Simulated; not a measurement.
# C4N4Ag4S4, a composed functional: a self-consistent calculation at fixed positions

Program: an electronic-structure code (development build), plane waves with its own PAW datasets. The cell is a crystal's, with a point defect. It was generated, and needn't be a real material.

## Input

Lengths are in Å, energies in eV and positions fractional. Keys for the starting density, mixing and convergence are left out.

```yaml
crystal:
  lattice:
    - [4.388983, 3.959911, 0.100077]
    - [4.456241, -4.03376, 0.104612]
    - [0.316597, 0.000405, -8.0714]
  atoms:
    - { symbol: C, position: [0.57529, 0.20043, 0.917157] }
    - { symbol: "N", position: [0.308171, 0.929314, 0.578708] }
    - { symbol: C, position: [0.430133, 0.82111, 0.091709] }
    - { symbol: C, position: [0.696484, 0.060755, 0.398919] }
    - { symbol: Ag, position: [0.753395, 0.534957, 0.590995] }
    - { symbol: Ag, position: [0.94561, 0.741006, 0.885332] }
    - { symbol: Ag, position: [0.248125, 0.475684, 0.415906] }
    - { symbol: Ag, position: [0.05009, 0.234355, 0.093795] }
    - { symbol: S, position: [0.711661, 0.290139, 0.301017] }
    - { symbol: S, position: [0.208998, 0.768736, 0.199698] }
    - { symbol: S, position: [0.27707, 0.704239, 0.703407] }
    - { symbol: S, position: [0.818318, 0.236963, 0.821797] }
    - { symbol: "N", position: [0.383863, 0.213417, 0.933335] }
    - { symbol: C, position: [0.251462, 0.10978, 0.555841] }
    - { symbol: "N", position: [0.618467, 0.774234, 0.050718] }
    - { symbol: "N", position: [0.747119, 0.843353, 0.446135] }
kpoints:
  mp_grid: { grid: [3, 3, 3], shift: [0.5, 0.5, 0.0] }
magnetization:
  spin_polarized: false
scf:
  occupations: { method: methfessel_paxton, width: 0.1601 }
  lower_state_search: "off"
hamiltonian:
  pseudopotentials: { kind: paw }
  xc: { exchange: r2scan, correlation: pbe }
basis:
  ecutwfc: 500
```

## Result

- Free energy: -36575.1164 eV per cell, -2285.9448 eV per atom (its zero depends on the PAW datasets)
- Energy extrapolated to zero smearing: -36575.1164 eV per cell
- Valence electrons: 136
- k-points at the start of the run: 14
- Spin: not polarised

Electrons near each atom are the smooth valence density's integral over a sphere (radii in Å: C 1.06, N 1.02, Ag 1.40, S 1.32). The spheres may overlap, only waves up to 11 Å⁻¹ are summed, and the values aren't ionic charges.

| Atom | Electrons |
|---|---|
| C 1 | 4.99 |
| N 2 | 5.64 |
| C 3 | 4.92 |
| C 4 | 4.30 |
| Ag 5 | 17.95 |
| Ag 6 | 17.93 |
| Ag 7 | 17.92 |
| Ag 8 | 17.91 |
| S 9 | 5.77 |
| S 10 | 5.76 |
| S 11 | 5.62 |
| S 12 | 5.70 |
| N 13 | 5.42 |
| C 14 | 4.68 |
| N 15 | 5.33 |
| N 16 | 4.92 |

Long-wave Fourier components of the smooth valence density, as its integral over the cell times exp(-iG·r), in electrons:

| h k l | d, Å | Re | Im |
|---|---|---|---|
| 0 0 1 | 8.077 | -1.35 | 2.30 |
| 0 1 0 | 5.981 | -17.5 | 3.35 |
| 1 0 0 | 5.881 | 18.1 | 0.38 |
| 0 1 1 | 4.830 | 5.59 | -6.82 |
| 0 1 -1 | 4.782 | 37.4 | -2.34 |
| 1 0 1 | 4.780 | 0.94 | 3.03 |
| 1 0 -1 | 4.729 | 32.1 | -1.27 |
| 1 1 0 | 4.423 | -10.9 | -2.39 |
| 0 0 2 | 4.038 | 26.6 | 1.86 |
| 1 -1 0 | 3.996 | 2.54 | -1.05 |
| 1 1 1 | 3.906 | -2.86 | -4.49 |
| 1 1 -1 | 3.853 | -2.04 | 0.80 |
| 1 -1 1 | 3.583 | 35.9 | 0.59 |
| 1 -1 -1 | 3.581 | -30.4 | 1.05 |

This state isn't known to be the ground state.
